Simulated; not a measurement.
# Fe2O4Tl2, PBE +U: a self-consistent calculation at fixed positions

Program: an electronic-structure code (development build), plane waves with its own PAW datasets. The cell is strained, with displaced atoms. It was generated, and needn't be a real material.

## Input

Lengths are in Å, energies in eV and positions fractional. Keys for the starting density, mixing and convergence are left out.

```yaml
crystal:
  lattice:
    - [5.629823, 0.019615, -0.046]
    - [-2.797924, 4.768738, 0.051147]
    - [-0.051706, -3.157161, 4.806731]
  atoms:
    - { symbol: Fe, position: [0.369345, 0.757914, 0.129468] }
    - { symbol: Fe, position: [0.601661, 0.244244, 0.857065] }
    - { symbol: O, position: [0.502728, 0.009739, 0.535579] }
    - { symbol: O, position: [0.486528, 0.973452, 0.984218] }
    - { symbol: O, position: [0.974015, 0.443047, 0.974028] }
    - { symbol: O, position: [0.488147, 0.488565, 0.969257] }
    - { symbol: Tl, position: [0.082793, 0.240372, 0.369268] }
    - { symbol: Tl, position: [0.865984, 0.757254, 0.625832] }
kpoints:
  mp_grid: { grid: [4, 5, 4], shift: [0.0, 0.5, 0.5] }
magnetization:
  spin_polarized: true
scf:
  occupations: { method: fermi_dirac }
hamiltonian:
  pseudopotentials: { kind: paw }
  xc: pbe
  hubbard:
    projectors: all-electron-ortho-atomic
    sites: [{ species: Fe, l: d, u: 4.91, j: 1.0 }]
basis:
  ecutwfc: 420
```

## Result

- Free energy: -34110.4251 eV per cell, -4263.8031 eV per atom (its zero depends on the PAW datasets)
- Energy extrapolated to zero smearing: -34110.4189 eV per cell
- Valence electrons: 82
- k-points at the start of the run: 40
- Spin: collinear
- Total spin moment of the cell: about 0.0 μB

Electrons near each atom are the smooth valence density's integral over a sphere (radii in Å: Fe 1.40, O 0.95, Tl 1.40). The spheres may overlap, only waves up to 11 Å⁻¹ are summed, and the values aren't ionic charges. The spin moments are the program's own, from other spheres that don't overlap.

| Atom | Electrons | Spin moment, μB |
|---|---|---|
| Fe 1 | 17.10 | 3.13 |
| Fe 2 | 18.61 | -2.91 |
| O 3 | 5.89 | -0.04 |
| O 4 | 5.85 | 0.07 |
| O 5 | 5.75 | 0.01 |
| O 6 | 5.83 | -0.01 |
| Tl 7 | 11.11 | -0.04 |
| Tl 8 | 11.10 | 0.00 |

Long-wave Fourier components of the smooth valence density, as its integral over the cell times exp(-iG·r), in electrons:

| h k l | d, Å | Re | Im |
|---|---|---|---|
| 0 0 1 | 4.825 | 15.2 | 4.25 |
| 1 -1 0 | 4.614 | -16.7 | 1.41 |
| 1 0 0 | 4.600 | -16.1 | 0.66 |
| 0 1 -1 | 4.521 | -17.0 | -0.04 |
| 1 0 -1 | 4.053 | -1.18 | 1.57 |
| 0 1 0 | 4.010 | 2.26 | -1.66 |
| 1 -1 1 | 3.983 | 3.12 | 0.68 |
| 1 -1 -1 | 2.926 | -35.2 | -0.37 |
| 1 0 1 | 2.892 | -34.7 | -6.82 |
| 0 1 -2 | 2.868 | -34.9 | 5.05 |
| 2 -1 0 | 2.815 | 33.3 | 7.91 |
| 1 1 -1 | 2.781 | 34.1 | 1.05 |
| 1 -2 1 | 2.764 | 33.3 | 3.14 |
| 1 0 -2 | 2.497 | 0.70 | -1.48 |

This state isn't known to be the ground state.
